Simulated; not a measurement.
# K2Sn2Sb2, a composed functional: a self-consistent calculation at fixed positions

Program: an electronic-structure code (development build), plane waves with its own PAW datasets. The cell matches entry 1008470 of the Crystallography Open Database, at 1.028 times its volume per atom.

## Input

Lengths are in Å, energies in eV and positions fractional. Keys for the starting density, mixing and convergence are left out.

```yaml
crystal:
  lattice:
    - [2.195282, 3.802339, 0.0]
    - [-2.195282, 3.802339, 0.0]
    - [0.0, 0.0, 13.26354]
  atoms:
    - { symbol: K, position: [0.3333, 0.3334, 0.7018] }
    - { symbol: K, position: [0.6666, 0.6667, 0.2018] }
    - { symbol: Sn, position: [0.0, 0.0, 0.0] }
    - { symbol: Sn, position: [0.0, 0.0, 0.5] }
    - { symbol: Sb, position: [0.3333, 0.3334, 0.3923] }
    - { symbol: Sb, position: [0.6666, 0.6667, 0.8923] }
kpoints:
  mp_grid: { grid: [5, 5, 2], shift: [0.0, 0.0, 0.5] }
magnetization:
  spin_polarized: false
scf:
  occupations: { method: fermi_dirac, width: 0.0774 }
  lower_state_search: "off"
hamiltonian:
  pseudopotentials: { kind: paw }
  xc: { exchange: rpw86, correlation: lyp }
basis:
  ecutwfc: 420
```

## Result

- Free energy: -28318.1141 eV per cell, -4719.6857 eV per atom (its zero depends on the PAW datasets)
- Energy extrapolated to zero smearing: -28318.1139 eV per cell
- Valence electrons: 76
- k-points at the start of the run: 15
- Spin: not polarised

Electrons near each atom are the smooth valence density's integral over a sphere (radii in Å: K 1.40, Sn 1.40, Sb 1.40). The spheres may overlap, only waves up to 11 Å⁻¹ are summed, and the values aren't ionic charges.

| Atom | Electrons |
|---|---|
| K 1 | 7.83 |
| K 2 | 7.83 |
| Sn 3 | 12.26 |
| Sn 4 | 12.26 |
| Sb 5 | 13.18 |
| Sb 6 | 13.18 |

Long-wave Fourier components of the smooth valence density, as its integral over the cell times exp(-iG·r), in electrons:

| h k l | d, Å | Re | Im |
|---|---|---|---|
| 0 0 2 | 6.632 | 17.7 | 17.1 |
| 0 1 0 | 3.802 | 2.95 | 0.01 |
| 1 0 0 | 3.802 | 2.95 | -0.01 |
| 1 1 0 | 3.802 | 2.96 | 0.00 |
| 0 1 1 | 3.655 | -1.56 | 17.0 |
| 0 1 -1 | 3.655 | 1.57 | 17.0 |
| 1 0 1 | 3.655 | -1.57 | 17.0 |
| 1 0 -1 | 3.655 | 1.56 | 17.0 |
| 1 1 1 | 3.655 | 1.56 | -17.0 |
| 1 1 -1 | 3.655 | -1.56 | -17.0 |
| 0 0 4 | 3.316 | 4.00 | 18.1 |
| 0 1 2 | 3.299 | 20.1 | -6.43 |
| 0 1 -2 | 3.299 | 20.1 | 6.43 |
| 1 0 2 | 3.299 | 20.1 | -6.43 |

This state isn't known to be the ground state.
